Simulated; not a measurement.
# OsHgF3, r2SCAN: a self-consistent calculation at fixed positions

Program: an electronic-structure code (development build), plane waves with its own PAW datasets. The cell is a known structure type with other elements put in, at an estimated volume. It was generated, and needn't be a real material.

## Input

Lengths are in Å, energies in eV and positions fractional. Keys for the starting density, mixing and convergence are left out.

```yaml
crystal:
  lattice:
    - [4.04718078, 0.0, 0.0]
    - [0.0, 4.04718078, 0.0]
    - [0.0, 0.0, 4.04718078]
  atoms:
    - { symbol: Os, position: [0.0, 0.0, 0.0] }
    - { symbol: Hg, position: [0.5, 0.5, 0.5] }
    - { symbol: F, position: [0.0, 0.5, 0.5] }
    - { symbol: F, position: [0.5, 0.0, 0.5] }
    - { symbol: F, position: [0.5, 0.5, 0.0] }
kpoints:
  mp_grid: { grid: [5, 5, 5], shift: [0.5, 0.5, 0.5] }
magnetization:
  spin_polarized: false
scf:
  occupations: { method: fermi_dirac }
  lower_state_search: "off"
hamiltonian:
  pseudopotentials: { kind: paw }
  xc: r2scan
basis:
  ecutwfc: 500
```

## Result

- Free energy: -27641.5147 eV per cell, -5528.3029 eV per atom (its zero depends on the PAW datasets)
- Energy extrapolated to zero smearing: -27641.3259 eV per cell
- Valence electrons: 57
- k-points at the start of the run: 10
- Spin: not polarised

Electrons near each atom are the smooth valence density's integral over a sphere (radii in Å: Os 1.40, Hg 1.40, F 0.96). The spheres may overlap, only waves up to 11 Å⁻¹ are summed, and the values aren't ionic charges.

| Atom | Electrons |
|---|---|
| Os 1 | 14.15 |
| Hg 2 | 19.26 |
| F 3 | 6.79 |
| F 4 | 6.79 |
| F 5 | 6.79 |

Long-wave Fourier components of the smooth valence density, as its integral over the cell times exp(-iG·r), in electrons:

| h k l | d, Å | Re | Im |
|---|---|---|---|
| 0 0 1 | 4.047 | -9.78 | 0.00 |
| 0 1 0 | 4.047 | -9.78 | 0.00 |
| 1 0 0 | 4.047 | -9.78 | 0.00 |
| 0 1 1 | 2.862 | 15.4 | 0.00 |
| 0 1 -1 | 2.862 | 15.4 | 0.00 |
| 1 0 1 | 2.862 | 15.4 | 0.00 |
| 1 0 -1 | 2.862 | 15.4 | 0.00 |
| 1 1 0 | 2.862 | 15.4 | 0.00 |
| 1 -1 0 | 2.862 | 15.4 | 0.00 |
| 1 1 1 | 2.337 | 10.8 | 0.00 |
| 1 1 -1 | 2.337 | 10.8 | 0.00 |
| 1 -1 1 | 2.337 | 10.8 | 0.00 |
| 1 -1 -1 | 2.337 | 10.8 | 0.00 |
| 0 0 2 | 2.024 | 25.7 | 0.00 |

This state isn't known to be the ground state.
